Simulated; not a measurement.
# CdNa4P2, a composed functional: a self-consistent calculation at fixed positions

Program: an electronic-structure code (development build), plane waves with its own PAW datasets. The cell is a known structure type with other elements put in, at an estimated volume, with no exact symmetry. It was generated, and needn't be a real material.

## Input

Lengths are in Å, energies in eV and positions fractional. Keys for the starting density, mixing and convergence are left out.

```yaml
crystal:
  lattice:
    - [2.76917639, 4.93240292, -0.16547894]
    - [-2.862436, 4.98624672, -0.08479905]
    - [-2.95908857, 1.45124486, 8.99665404]
  atoms:
    - { symbol: Cd, position: [0.990645, 0.992401, 0.005953] }
    - { symbol: Na, position: [0.348695, 0.222358, 0.180323] }
    - { symbol: Na, position: [0.610024, 0.791001, 0.826517] }
    - { symbol: P, position: [0.107077, 0.799885, 0.258225] }
    - { symbol: P, position: [0.931386, 0.192665, 0.734548] }
    - { symbol: Na, position: [0.227422, 0.565075, 0.619699] }
    - { symbol: Na, position: [0.807341, 0.391407, 0.377678] }
kpoints:
  mp_grid: { grid: [4, 4, 2], shift: [0.0, 0.5, 0.5] }
magnetization:
  spin_polarized: false
scf:
  occupations: { method: gaussian, width: 0.0218 }
  lower_state_search: "off"
hamiltonian:
  pseudopotentials: { kind: paw }
  xc: { exchange: { slater: 0.71, rpbe: 0.29 }, correlation: pbe }
basis:
  ecutwfc: 420
```

## Result

- Free energy: -15429.8122 eV per cell, -2204.2589 eV per atom (its zero depends on the PAW datasets)
- Energy extrapolated to zero smearing: -15429.8122 eV per cell
- Valence electrons: 66
- k-points at the start of the run: 16
- Spin: not polarised

Electrons near each atom are the smooth valence density's integral over a sphere (radii in Å: Cd 1.40, Na 1.40, P 1.39). The spheres may overlap, only waves up to 11 Å⁻¹ are summed, and the values aren't ionic charges.

| Atom | Electrons |
|---|---|
| Cd 1 | 18.91 |
| Na 2 | 8.15 |
| Na 3 | 8.15 |
| P 4 | 4.33 |
| P 5 | 4.17 |
| Na 6 | 8.13 |
| Na 7 | 8.14 |

Long-wave Fourier components of the smooth valence density, as its integral over the cell times exp(-iG·r), in electrons:

| h k l | d, Å | Re | Im |
|---|---|---|---|
| 0 0 1 | 8.986 | 13.5 | -0.95 |
| 1 1 0 | 4.917 | 13.7 | 0.22 |
| 0 1 1 | 4.856 | 15.4 | 1.81 |
| 1 0 0 | 4.735 | 16.0 | -1.50 |
| 1 0 -1 | 4.641 | 12.2 | 3.44 |
| 0 1 0 | 4.636 | 9.23 | -1.03 |
| 1 1 1 | 4.575 | 8.33 | 0.43 |
| 0 0 2 | 4.493 | 1.15 | -1.14 |
| 1 1 -1 | 4.093 | 5.94 | 1.56 |
| 0 1 2 | 3.983 | 6.67 | 1.56 |
| 1 0 1 | 3.848 | 5.48 | -1.61 |
| 1 0 -2 | 3.700 | 38.1 | 3.50 |
| 0 1 -1 | 3.641 | 37.6 | 2.78 |
| 1 1 2 | 3.559 | 37.3 | 1.85 |

This state isn't known to be the ground state.
